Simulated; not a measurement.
# Fe2Cd6, a composed functional: a self-consistent calculation at fixed positions

Program: an electronic-structure code (development build), plane waves with its own PAW datasets. The cell is a known structure type with other elements put in, at an estimated volume. It was generated, and needn't be a real material.

## Input

Lengths are in Å, energies in eV and positions fractional. Keys for the starting density, mixing and convergence are left out.

```yaml
crystal:
  lattice:
    - [0.0, 4.32736, 0.0]
    - [4.32736, 0.0, 0.0]
    - [2.16368, 2.16368, -8.927463]
  atoms:
    - { symbol: Fe, position: [0.11755, 0.11755, 0.7649] }
    - { symbol: Fe, position: [0.88245, 0.88245, 0.2351] }
    - { symbol: Cd, position: [0.5, 0.0, 0.0] }
    - { symbol: Cd, position: [0.0, 0.5, 0.0] }
    - { symbol: Cd, position: [0.75, 0.25, 0.5] }
    - { symbol: Cd, position: [0.25, 0.75, 0.5] }
    - { symbol: Cd, position: [0.62872, 0.62872, 0.74256] }
    - { symbol: Cd, position: [0.37128, 0.37128, 0.25744] }
kpoints:
  mp_grid: { grid: [4, 4, 2], shift: [0.5, 0.5, 0.5] }
magnetization:
  spin_polarized: false
scf:
  occupations: { method: fermi_dirac, width: 0.0135 }
  lower_state_search: "off"
hamiltonian:
  pseudopotentials: { kind: paw }
  xc: { exchange: r2scan, correlation: pbe }
basis:
  ecutwfc: 500
```

## Result

- Free energy: -58571.5870 eV per cell, -7321.4484 eV per atom (its zero depends on the PAW datasets)
- Energy extrapolated to zero smearing: -58571.5850 eV per cell
- Valence electrons: 152
- k-points at the start of the run: 10
- Spin: not polarised

Electrons near each atom are the smooth valence density's integral over a sphere (radii in Å: Fe 1.40, Cd 1.40). The spheres may overlap, only waves up to 11 Å⁻¹ are summed, and the values aren't ionic charges.

| Atom | Electrons |
|---|---|
| Fe 1 | 15.11 |
| Fe 2 | 15.11 |
| Cd 3 | 18.71 |
| Cd 4 | 18.71 |
| Cd 5 | 18.69 |
| Cd 6 | 18.69 |
| Cd 7 | 18.69 |
| Cd 8 | 18.69 |

Long-wave Fourier components of the smooth valence density, as its integral over the cell times exp(-iG·r), in electrons:

| h k l | d, Å | Re | Im |
|---|---|---|---|
| 0 0 1 | 8.928 | 1.08 | 0.00 |
| 0 0 2 | 4.464 | 6.22 | 0.00 |
| 0 1 0 | 4.206 | -2.42 | 0.00 |
| 0 1 1 | 4.206 | -2.42 | 0.00 |
| 1 0 0 | 4.206 | -2.42 | 0.00 |
| 1 0 1 | 4.206 | -2.42 | 0.00 |
| 0 1 2 | 3.500 | 7.41 | 0.00 |
| 0 1 -1 | 3.500 | 7.41 | 0.00 |
| 1 0 2 | 3.500 | 7.41 | 0.00 |
| 1 0 -1 | 3.500 | 7.41 | 0.00 |
| 1 1 1 | 3.060 | -4.23 | 0.00 |
| 1 -1 0 | 3.060 | -4.23 | 0.00 |
| 0 0 3 | 2.976 | -2.58 | 0.00 |
| 1 1 0 | 2.895 | 0.83 | 0.00 |

This state isn't known to be the ground state.
